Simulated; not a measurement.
# V2Na2F4O4, revPBE: a self-consistent calculation at fixed positions

Program: an electronic-structure code (development build), plane waves with its own PAW datasets. The cell matches entry 2019932 of the Crystallography Open Database, at 1.028 times its volume per atom.

## Input

Lengths are in Å, energies in eV and positions fractional. Keys for the starting density, mixing and convergence are left out.

```yaml
crystal:
  lattice:
    - [6.42681492, 0.0, 0.0]
    - [0.0, 3.65790612, 0.0]
    - [-2.52752736, 0.0, 6.80722707]
  atoms:
    - { symbol: V, position: [0.36125, 0.25, 0.28387] }
    - { symbol: V, position: [0.63875, 0.75, 0.71613] }
    - { symbol: Na, position: [0.135, 0.25, 0.70839] }
    - { symbol: Na, position: [0.865, 0.75, 0.29161] }
    - { symbol: F, position: [0.1213, 0.25, 0.3815] }
    - { symbol: F, position: [0.8787, 0.75, 0.6185] }
    - { symbol: F, position: [0.6398, 0.25, 0.2589] }
    - { symbol: F, position: [0.3602, 0.75, 0.7411] }
    - { symbol: O, position: [0.5938, 0.25, 0.643] }
    - { symbol: O, position: [0.4062, 0.75, 0.357] }
    - { symbol: O, position: [0.2142, 0.25, 0.0565] }
    - { symbol: O, position: [0.7858, 0.75, 0.9435] }
kpoints:
  mp_grid: { grid: [3, 5, 3], shift: [0.0, 0.5, 0.5] }
magnetization:
  spin_polarized: false
scf:
  occupations: { method: methfessel_paxton, width: 0.0493 }
  lower_state_search: "off"
hamiltonian:
  pseudopotentials: { kind: paw }
  xc: revpbe
basis:
  ecutwfc: 420
```

## Result

- Free energy: -14332.4646 eV per cell, -1194.3720 eV per atom (its zero depends on the PAW datasets)
- Energy extrapolated to zero smearing: -14332.4646 eV per cell
- Valence electrons: 96
- k-points at the start of the run: 15
- Spin: not polarised

Electrons near each atom are the smooth valence density's integral over a sphere (radii in Å: V 1.40, Na 1.40, F 0.96, O 0.95). The spheres may overlap, only waves up to 11 Å⁻¹ are summed, and the values aren't ionic charges.

| Atom | Electrons |
|---|---|
| V 1 | 14.10 |
| V 2 | 14.10 |
| Na 3 | 8.33 |
| Na 4 | 8.33 |
| F 5 | 6.74 |
| F 6 | 6.74 |
| F 7 | 6.74 |
| F 8 | 6.74 |
| O 9 | 5.68 |
| O 10 | 5.68 |
| O 11 | 5.71 |
| O 12 | 5.71 |

Long-wave Fourier components of the smooth valence density, as the integral over the cell of the density times exp(-iG·r), in electrons:

| h k l | d, Å | Re | Im |
|---|---|---|---|
| 0 0 1 | 6.807 | -16.2 | 0.00 |
| 1 0 0 | 6.025 | -9.45 | 0.00 |
| 1 0 -1 | 5.577 | 11.3 | 0.00 |
| 1 0 1 | 3.889 | -6.43 | 0.00 |
| 1 0 -2 | 3.537 | 7.56 | 0.00 |
| 0 0 2 | 3.404 | -33.6 | 0.00 |
| 0 1 1 | 3.222 | -18.4 | 0.00 |
| 0 1 -1 | 3.222 | 18.4 | 0.00 |
| 2 0 -1 | 3.197 | -25.1 | 0.00 |
| 1 1 0 | 3.127 | -25.8 | 0.00 |
| 1 -1 0 | 3.127 | 25.8 | 0.00 |
| 1 1 -1 | 3.059 | -14.8 | 0.00 |
| 1 -1 -1 | 3.059 | 14.8 | 0.00 |
| 2 0 0 | 3.013 | -10.7 | 0.00 |

This state isn't known to be the ground state.
